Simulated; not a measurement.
# K4I4, PBE: a self-consistent calculation at fixed positions

Program: an electronic-structure code (development build), plane waves with its own PAW datasets. The cell is a known structure type with other elements put in, then strained and with its atoms displaced. It was generated, and needn't be a real material.

## Input

Lengths are in Å, energies in eV and positions fractional. Keys for the starting density, mixing and convergence are left out.

```yaml
crystal:
  lattice:
    - [7.086221, -0.160405, -0.039803]
    - [-0.160405, 6.697179, -0.112332]
    - [-0.039803, -0.112332, 7.105725]
  atoms:
    - { symbol: K, position: [0.014817, 0.979578, 0.02345] }
    - { symbol: K, position: [0.486493, 0.447278, 0.010569] }
    - { symbol: K, position: [0.513749, 0.985051, 0.498724] }
    - { symbol: K, position: [0.969317, 0.494004, 0.478244] }
    - { symbol: I, position: [0.009491, 0.482984, 0.965947] }
    - { symbol: I, position: [0.98949, 0.992257, 0.507731] }
    - { symbol: I, position: [0.479579, 0.015855, 0.011889] }
    - { symbol: I, position: [0.502717, 0.526657, 0.48172] }
kpoints:
  mp_grid: { grid: [3, 3, 3], shift: [0.0, 0.5, 0.5] }
magnetization:
  spin_polarized: false
scf:
  occupations: { method: fermi_dirac }
  lower_state_search: "off"
hamiltonian:
  pseudopotentials: { kind: paw }
  xc: pbe
basis:
  ecutwfc: 420
```

## Result

- Free energy: -36214.0025 eV per cell, -4526.7503 eV per atom (its zero depends on the PAW datasets)
- Energy extrapolated to zero smearing: -36214.0025 eV per cell
- Valence electrons: 104
- k-points at the start of the run: 14
- Spin: not polarised

Electrons near each atom are the smooth valence density's integral over a sphere (radii in Å: K 1.40, I 1.40). The spheres may overlap, only waves up to 11 Å⁻¹ are summed, and the values aren't ionic charges.

| Atom | Electrons |
|---|---|
| K 1 | 7.84 |
| K 2 | 7.88 |
| K 3 | 7.85 |
| K 4 | 7.84 |
| I 5 | 15.15 |
| I 6 | 15.16 |
| I 7 | 15.18 |
| I 8 | 15.17 |

Long-wave Fourier components of the smooth valence density, as its integral over the cell times exp(-iG·r), in electrons:

| h k l | d, Å | Re | Im |
|---|---|---|---|
| 0 0 1 | 7.102 | -0.30 | -1.68 |
| 1 0 0 | 7.080 | -0.06 | -0.84 |
| 0 1 0 | 6.689 | 0.53 | -0.94 |
| 1 0 -1 | 5.046 | -0.22 | -11.8 |
| 1 0 1 | 4.984 | -0.06 | -2.06 |
| 1 -1 0 | 4.980 | 0.22 | -1.55 |
| 0 1 -1 | 4.952 | -0.14 | -6.17 |
| 0 1 1 | 4.791 | 0.64 | -8.87 |
| 1 1 0 | 4.752 | -0.71 | -0.60 |
| 1 -1 1 | 4.108 | -26.1 | -8.99 |
| 1 -1 -1 | 4.048 | -24.1 | -3.00 |
| 1 1 -1 | 4.009 | -25.1 | 7.06 |
| 1 1 1 | 3.893 | -25.1 | 1.14 |
| 0 0 2 | 3.551 | 67.4 | 3.82 |

This state isn't known to be the ground state.
